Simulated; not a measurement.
# CuCe, a composed functional: a self-consistent calculation at fixed positions

Program: an electronic-structure code (development build), plane waves with its own PAW datasets. The cell is a known structure type with other elements put in, at an estimated volume. It was generated, and needn't be a real material.

## Input

Lengths are in Å, energies in eV and positions fractional. Keys for the starting density, mixing and convergence are left out.

```yaml
crystal:
  lattice:
    - [0.0, 2.886454, 2.886454]
    - [2.886454, 0.0, 2.886454]
    - [2.886454, 2.886454, 0.0]
  atoms:
    - { symbol: Cu, position: [0.5, 0.5, 0.5] }
    - { symbol: Ce, position: [0.0, 0.0, 0.0] }
kpoints:
  mp_grid: { grid: [5, 5, 5], shift: [0.0, 0.0, 0.0] }
magnetization:
  spin_polarized: false
scf:
  occupations: { method: fermi_dirac }
  lower_state_search: "off"
hamiltonian:
  pseudopotentials: { kind: paw }
  xc:
    exchange: { pbe: { weight: 1.0, kappa: 0.564, mu: 0.1842 } }
    correlation: lda
basis:
  ecutwfc: 420
```

## Result

- Free energy: -13238.1608 eV per cell, -6619.0804 eV per atom (its zero depends on the PAW datasets)
- Energy extrapolated to zero smearing: -13238.0067 eV per cell
- Valence electrons: 31
- k-points at the start of the run: 10
- Spin: not polarised

Electrons near each atom are the smooth valence density's integral over a sphere (radii in Å: Cu 1.40, Ce 1.40). The spheres may overlap, only waves up to 11 Å⁻¹ are summed, and the values aren't ionic charges.

| Atom | Electrons |
|---|---|
| Cu 1 | 18.61 |
| Ce 2 | 9.33 |

Long-wave Fourier components of the smooth valence density, as the integral over the cell of the density times exp(-iG·r), in electrons:

| h k l | d, Å | Re | Im |
|---|---|---|---|
| 0 0 1 | 3.333 | -9.86 | 0.00 |
| 0 1 0 | 3.333 | -9.86 | 0.00 |
| 1 0 0 | 3.333 | -9.86 | 0.00 |
| 1 1 1 | 3.333 | -9.86 | 0.00 |
| 0 1 1 | 2.886 | 18.6 | 0.00 |
| 1 0 1 | 2.886 | 18.6 | 0.00 |
| 1 1 0 | 2.886 | 18.6 | 0.00 |
| 0 1 -1 | 2.041 | 13.2 | 0.00 |
| 1 0 -1 | 2.041 | 13.2 | 0.00 |
| 1 1 2 | 2.041 | 13.2 | 0.00 |
| 1 2 1 | 2.041 | 13.2 | 0.00 |
| 1 -1 0 | 2.041 | 13.2 | 0.00 |
| 2 1 1 | 2.041 | 13.2 | 0.00 |
| 0 1 2 | 1.741 | -9.36 | 0.00 |

This state isn't known to be the ground state. Spin polarisation was switched off, and a magnetic state may lie much lower.
